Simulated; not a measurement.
# Tl2HgGeAu4, a composed functional: a self-consistent calculation at fixed positions

Program: an electronic-structure code (development build), plane waves with its own PAW datasets. The cell is a known structure type with other elements put in, at an estimated volume. It was generated, and needn't be a real material.

## Input

Lengths are in Å, energies in eV and positions fractional. Keys for the starting density, mixing and convergence are left out.

```yaml
crystal:
  lattice:
    - [-3.757957, 3.757957, 3.178464]
    - [3.757957, -3.757957, 3.178464]
    - [3.757957, 3.757957, -3.178464]
  atoms:
    - { symbol: Tl, position: [0.5, 0.0, 0.5] }
    - { symbol: Tl, position: [0.0, 0.5, 0.5] }
    - { symbol: Hg, position: [0.5, 0.5, 0.0] }
    - { symbol: Ge, position: [0.0, 0.0, 0.0] }
    - { symbol: Au, position: [0.40113, 0.40113, 0.35148] }
    - { symbol: Au, position: [0.59887, 0.95035, 0.0] }
    - { symbol: Au, position: [0.04965, 0.04965, 0.64852] }
    - { symbol: Au, position: [0.95035, 0.59887, 0.0] }
kpoints:
  mp_grid: { grid: [2, 2, 2], shift: [0, 0, 0] }
magnetization:
  spin_polarized: false
scf:
  occupations: { method: fermi_dirac }
hamiltonian:
  pseudopotentials: { kind: paw }
  xc:
    exchange: pbe
    correlation: pbe
    exx: { coeff: 0.192, omega: 0.164 }
basis:
  ecutwfc: 420
```

## Result

The hybrid ran on the mesh above. Its free energy and density were then corrected to a 4×4×4 mesh, by adding the change that a PBE run showed between the two meshes.

- Free energy: -93608.9923 eV per cell, -11701.1240 eV per atom (its zero depends on the PAW datasets)
- Valence electrons: 136
- k-points at the start of the run: 4
- Spin: not polarised

Electrons near each atom are the smooth valence density's integral over a sphere (radii in Å: Tl 1.40, Hg 1.40, Ge 1.40, Au 1.40). The spheres may overlap, only waves up to 11 Å⁻¹ are summed, and the values aren't ionic charges.

| Atom | Electrons |
|---|---|
| Tl 1 | 11.26 |
| Tl 2 | 11.26 |
| Hg 3 | 18.90 |
| Ge 4 | 13.43 |
| Au 5 | 17.92 |
| Au 6 | 17.92 |
| Au 7 | 17.92 |
| Au 8 | 17.92 |

Long-wave Fourier components of the smooth valence density, as its integral over the cell times exp(-iG·r), in electrons:

| h k l | d, Å | Re | Im |
|---|---|---|---|
| 0 0 1 | 5.315 | 21.5 | 0.00 |
| 1 -1 0 | 5.315 | 21.5 | 0.00 |
| 1 0 0 | 4.854 | -0.29 | 0.00 |
| 0 1 0 | 4.854 | -0.29 | 0.00 |
| 0 1 -1 | 4.854 | -0.29 | 0.00 |
| 1 0 -1 | 4.854 | -0.29 | 0.00 |
| 1 -1 1 | 3.758 | 9.48 | 0.00 |
| 1 -1 -1 | 3.758 | 9.48 | 0.00 |
| 1 1 -1 | 3.179 | -9.13 | 0.00 |
| 1 0 1 | 2.971 | -4.77 | 33.0 |
| 0 1 1 | 2.971 | -4.77 | 33.0 |
| 0 1 -2 | 2.971 | -4.77 | 33.0 |
| 1 0 -2 | 2.971 | -4.77 | 33.0 |
| 1 -2 0 | 2.971 | -4.77 | 33.0 |

This state isn't known to be the ground state.
